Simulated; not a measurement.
# LaCNO, BLYP: a self-consistent calculation at fixed positions

Program: an electronic-structure code (development build), plane waves with its own PAW datasets. The system is an isolated atom, molecule or cluster in a periodic box.

## Input

Lengths are in Å, energies in eV and positions fractional. Keys for the starting density, mixing and convergence are left out.

```yaml
crystal:
  lattice:
    - [15.666692, 0.0, 0.0]
    - [0.0, 15.666692, 0.0]
    - [0.0, 0.0, 15.666692]
  atoms:
    - { symbol: La, position: [0.5, 0.5, 0.5] }
    - { symbol: C, position: [0.651685725, 0.5, 0.605229017] }
    - { symbol: "N", position: [0.712522297, 0.5, 0.647433204] }
    - { symbol: O, position: [0.381570398, 0.5, 0.582158229] }
kpoints:
  mp_grid: { grid: [1, 1, 1], shift: [0.0, 0.0, 0.0] }
magnetization:
  spin_polarized: false
scf:
  occupations: { method: gaussian, width: 0.1802 }
  lower_state_search: "off"
hamiltonian:
  pseudopotentials: { kind: paw }
  xc: blyp
basis:
  ecutwfc: 420
```

## Result

- Free energy: -7473.8394 eV per cell, -1868.4599 eV per atom (its zero depends on the PAW datasets)
- Energy extrapolated to zero smearing: -7473.8394 eV per cell
- Valence electrons: 26
- k-points at the start of the run: 1
- Spin: not polarised

Electrons near each atom are the smooth valence density's integral over a sphere (radii in Å: La 1.40, C 1.06, N 1.02, O 0.95). The spheres may overlap, only waves up to 11 Å⁻¹ are summed, and the values aren't ionic charges.

| Atom | Electrons |
|---|---|
| La 1 | 8.17 |
| C 2 | 4.55 |
| N 3 | 5.22 |
| O 4 | 5.40 |

Long-wave Fourier components of the smooth valence density, as its integral over the cell times exp(-iG·r), in electrons:

| h k l | d, Å | Re | Im |
|---|---|---|---|
| 0 0 1 | 15.667 | -21.5 | 10.1 |
| 0 1 0 | 15.667 | -25.4 | 0.00 |
| 1 0 0 | 15.667 | -17.8 | 3.99 |
| 0 1 1 | 11.078 | 21.0 | -9.85 |
| 0 1 -1 | 11.078 | 21.0 | 9.85 |
| 1 0 1 | 11.078 | 11.9 | -6.56 |
| 1 0 -1 | 11.078 | 19.6 | 3.05 |
| 1 1 0 | 11.078 | 17.4 | -3.89 |
| 1 -1 0 | 11.078 | 17.4 | -3.89 |
| 1 1 1 | 9.045 | -11.6 | 6.41 |
| 1 1 -1 | 9.045 | -19.1 | -3.00 |
| 1 -1 1 | 9.045 | -11.6 | 6.41 |
| 1 -1 -1 | 9.045 | -19.1 | -3.00 |
| 0 0 2 | 7.833 | 11.3 | -14.0 |

This state isn't known to be the ground state.
